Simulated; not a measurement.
# CdGa2Se4, BLYP: a self-consistent calculation at fixed positions

Program: an electronic-structure code (development build), plane waves with its own PAW datasets. The cell is a known structure type with other elements put in, at an estimated volume, with no exact symmetry. It was generated, and needn't be a real material.

## Input

Lengths are in Å, energies in eV and positions fractional. Keys for the starting density, mixing and convergence are left out.

```yaml
crystal:
  lattice:
    - [-0.05035578, 5.69102303, 0.0892447]
    - [5.80553932, -0.05035578, -0.04953307]
    - [2.92559666, 2.73384265, -5.65938419]
  atoms:
    - { symbol: Cd, position: [0.998644, 0.015625, 0.009262] }
    - { symbol: Ga, position: [0.75057, 0.247071, 0.51082] }
    - { symbol: Ga, position: [0.486656, 0.498329, 0.014281] }
    - { symbol: Se, position: [0.389954, 0.412173, 0.72312] }
    - { symbol: Se, position: [0.582936, 0.133297, 0.284038] }
    - { symbol: Se, position: [0.881796, 0.884252, 0.687809] }
    - { symbol: Se, position: [0.134271, 0.610529, 0.271734] }
kpoints:
  mp_grid: { grid: [4, 4, 3], shift: [0.5, 0.5, 0.5] }
magnetization:
  spin_polarized: false
scf:
  occupations: { method: fermi_dirac }
  lower_state_search: "off"
hamiltonian:
  pseudopotentials: { kind: paw }
  xc: blyp
basis:
  ecutwfc: 420
```

## Result

- Free energy: -37780.5333 eV per cell, -5397.2190 eV per atom (its zero depends on the PAW datasets)
- Energy extrapolated to zero smearing: -37780.5333 eV per cell
- Valence electrons: 110
- k-points at the start of the run: 24
- Spin: not polarised

Electrons near each atom are the smooth valence density's integral over a sphere (radii in Å: Cd 1.40, Ga 1.40, Se 1.40). The spheres may overlap, only waves up to 11 Å⁻¹ are summed, and the values aren't ionic charges.

| Atom | Electrons |
|---|---|
| Cd 1 | 18.68 |
| Ga 2 | 12.23 |
| Ga 3 | 12.03 |
| Se 4 | 15.05 |
| Se 5 | 15.09 |
| Se 6 | 15.08 |
| Se 7 | 15.07 |

Long-wave Fourier components of the smooth valence density, as its integral over the cell times exp(-iG·r), in electrons:

| h k l | d, Å | Re | Im |
|---|---|---|---|
| 0 0 1 | 5.677 | 4.74 | -2.06 |
| 0 1 1 | 5.203 | 1.25 | 7.45 |
| 1 0 0 | 5.149 | 2.80 | 7.38 |
| 0 1 0 | 5.134 | 3.30 | -12.3 |
| 1 0 1 | 5.024 | 0.90 | -12.4 |
| 1 -1 0 | 4.098 | 16.3 | 2.57 |
| 1 1 1 | 4.028 | 16.1 | -4.68 |
| 1 -1 -1 | 3.377 | 34.5 | -40.2 |
| 1 1 0 | 3.301 | 35.3 | 45.1 |
| 1 -1 1 | 3.271 | 27.0 | 43.8 |
| 1 1 2 | 3.269 | 34.8 | -47.7 |
| 1 0 -1 | 3.196 | 7.59 | -12.9 |
| 0 1 2 | 3.194 | 12.8 | -11.6 |
| 0 1 -1 | 3.146 | 3.97 | 6.97 |

This state isn't known to be the ground state.
